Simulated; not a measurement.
# S2CrK, PBEsol +U: a self-consistent calculation at fixed positions

Program: an electronic-structure code (development build), plane waves with its own PAW datasets. The cell is a known structure type with other elements put in, then strained and with its atoms displaced. It was generated, and needn't be a real material.

## Input

Lengths are in Å, energies in eV and positions fractional. Keys for the starting density, mixing and convergence are left out.

```yaml
crystal:
  lattice:
    - [-0.00098, 3.729702, -0.008817]
    - [3.235986, -1.865699, 0.003212]
    - [-1.074753, 1.88228, -7.259319]
  atoms:
    - { symbol: S, position: [0.705603, 0.697715, 0.189183] }
    - { symbol: S, position: [0.235101, 0.277191, 0.825257] }
    - { symbol: Cr, position: [0.484075, 0.025009, 0.008579], spin: 3.0 }
    - { symbol: K, position: [0.049966, 0.517411, 0.5189] }
kpoints:
  mp_grid: { grid: [6, 6, 3], shift: [0.0, 0.5, 0.5] }
magnetization:
  spin_polarized: true
  magnetic_field: -4.43
scf:
  occupations: { method: fermi_dirac }
hamiltonian:
  pseudopotentials: { kind: paw }
  xc: pbesol
  hubbard:
    projectors: all-electron-ortho-atomic
    sites: [{ species: Cr, l: d, u: 2.34, j: 0.46 }]
basis:
  ecutwfc: 420
```

## Result

- Free energy: -6637.4567 eV per cell, -1659.3642 eV per atom (its zero depends on the PAW datasets)
- Energy extrapolated to zero smearing: -6637.4564 eV per cell
- Valence electrons: 35
- k-points at the start of the run: 54
- Spin: collinear
- Total spin moment of the cell: about -3.0 μB

Electrons near each atom are the smooth valence density's integral over a sphere (radii in Å: S 1.32, Cr 1.40, K 1.40). The spheres may overlap, only waves up to 11 Å⁻¹ are summed, and the values aren't ionic charges. The spin moments are the program's own, from other spheres that don't overlap.

| Atom | Electrons | Spin moment, μB |
|---|---|---|
| S 1 | 5.32 | 0.12 |
| S 2 | 5.32 | 0.11 |
| Cr 3 | 13.08 | -2.86 |
| K 4 | 7.88 | 0.00 |

Eigenvalues of the Hubbard occupation matrices (spin up; spin down):

- Cr 3 3d: 0.06 0.06 0.06 0.24 0.28; 0.49 0.49 0.98 0.99 0.99

Long-wave Fourier components of the smooth valence density, as its integral over the cell times exp(-iG·r), in electrons:

| h k l | d, Å | Re | Im |
|---|---|---|---|
| 0 0 1 | 7.255 | 9.40 | 0.04 |
| 0 0 2 | 3.628 | 11.3 | -2.07 |
| 0 1 0 | 3.201 | 2.78 | -1.05 |
| 1 -1 1 | 3.199 | -2.83 | -3.55 |
| 1 0 0 | 3.193 | -5.09 | -2.73 |
| 1 0 1 | 3.101 | -9.39 | 2.44 |
| 0 1 -1 | 3.100 | 9.16 | -1.64 |
| 1 -1 0 | 3.095 | -8.76 | -0.78 |
| 1 -1 2 | 2.783 | -16.5 | 0.63 |
| 0 1 1 | 2.782 | 16.8 | -2.79 |
| 1 0 -1 | 2.772 | -17.5 | -1.42 |
| 1 0 2 | 2.600 | -1.55 | -1.90 |
| 0 1 -2 | 2.596 | 1.93 | -1.36 |
| 1 -1 -1 | 2.591 | -1.57 | -2.65 |

This state isn't known to be the ground state.
